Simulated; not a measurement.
# Ag2GdIn, PBE: a self-consistent calculation at fixed positions

Program: an electronic-structure code (development build), plane waves with its own PAW datasets. The cell is strained, with displaced atoms. It was generated, and needn't be a real material.

## Input

Lengths are in Å, energies in eV and positions fractional. Keys for the starting density, mixing and convergence are left out.

```yaml
crystal:
  lattice:
    - [-0.004029, 3.453249, 3.45464]
    - [3.452845, 0.003868, 3.446743]
    - [3.457599, 3.450106, -0.000887]
  atoms:
    - { symbol: Ag, position: [0.244691, 0.329271, 0.230858] }
    - { symbol: Ag, position: [0.731182, 0.716821, 0.796218] }
    - { symbol: Gd, position: [0.02411, 0.995489, 0.983169] }
    - { symbol: In, position: [0.501523, 0.474933, 0.489607] }
kpoints:
  mp_grid: { grid: [5, 5, 5], shift: [0.5, 0.0, 0.5] }
magnetization:
  spin_polarized: false
scf:
  occupations: { method: fermi_dirac }
  lower_state_search: "off"
hamiltonian:
  pseudopotentials: { kind: paw }
  xc: pbe
basis:
  ecutwfc: 420
```

## Result

- Free energy: -30104.8898 eV per cell, -7526.2225 eV per atom (its zero depends on the PAW datasets)
- Energy extrapolated to zero smearing: -30104.4480 eV per cell
- Valence electrons: 69
- k-points at the start of the run: 63
- Spin: not polarised

Electrons near each atom are the smooth valence density's integral over a sphere (radii in Å: Ag 1.40, Gd 1.40, In 1.40). The spheres may overlap, only waves up to 11 Å⁻¹ are summed, and the values aren't ionic charges.

| Atom | Electrons |
|---|---|
| Ag 1 | 18.23 |
| Ag 2 | 18.19 |
| Gd 3 | 15.97 |
| In 4 | 11.56 |

Long-wave Fourier components of the smooth valence density, as its integral over the cell times exp(-iG·r), in electrons:

| h k l | d, Å | Re | Im |
|---|---|---|---|
| 1 0 0 | 3.993 | 2.14 | -1.96 |
| 0 0 1 | 3.988 | 9.56 | 0.25 |
| 1 1 1 | 3.986 | 9.34 | -3.07 |
| 0 1 0 | 3.981 | -6.55 | 0.40 |
| 0 1 1 | 3.457 | -6.76 | 9.72 |
| 1 1 0 | 3.451 | -5.45 | 1.57 |
| 1 0 1 | 3.450 | -7.13 | 0.18 |
| 1 0 -1 | 2.446 | 34.6 | 0.64 |
| 2 1 1 | 2.442 | 34.9 | -1.82 |
| 1 1 2 | 2.442 | 34.9 | -2.57 |
| 1 -1 0 | 2.442 | 34.0 | 1.86 |
| 1 2 1 | 2.439 | 31.5 | -3.02 |
| 0 1 -1 | 2.437 | 32.4 | -1.17 |
| 1 -1 -1 | 2.086 | 0.11 | -1.41 |

This state isn't known to be the ground state.
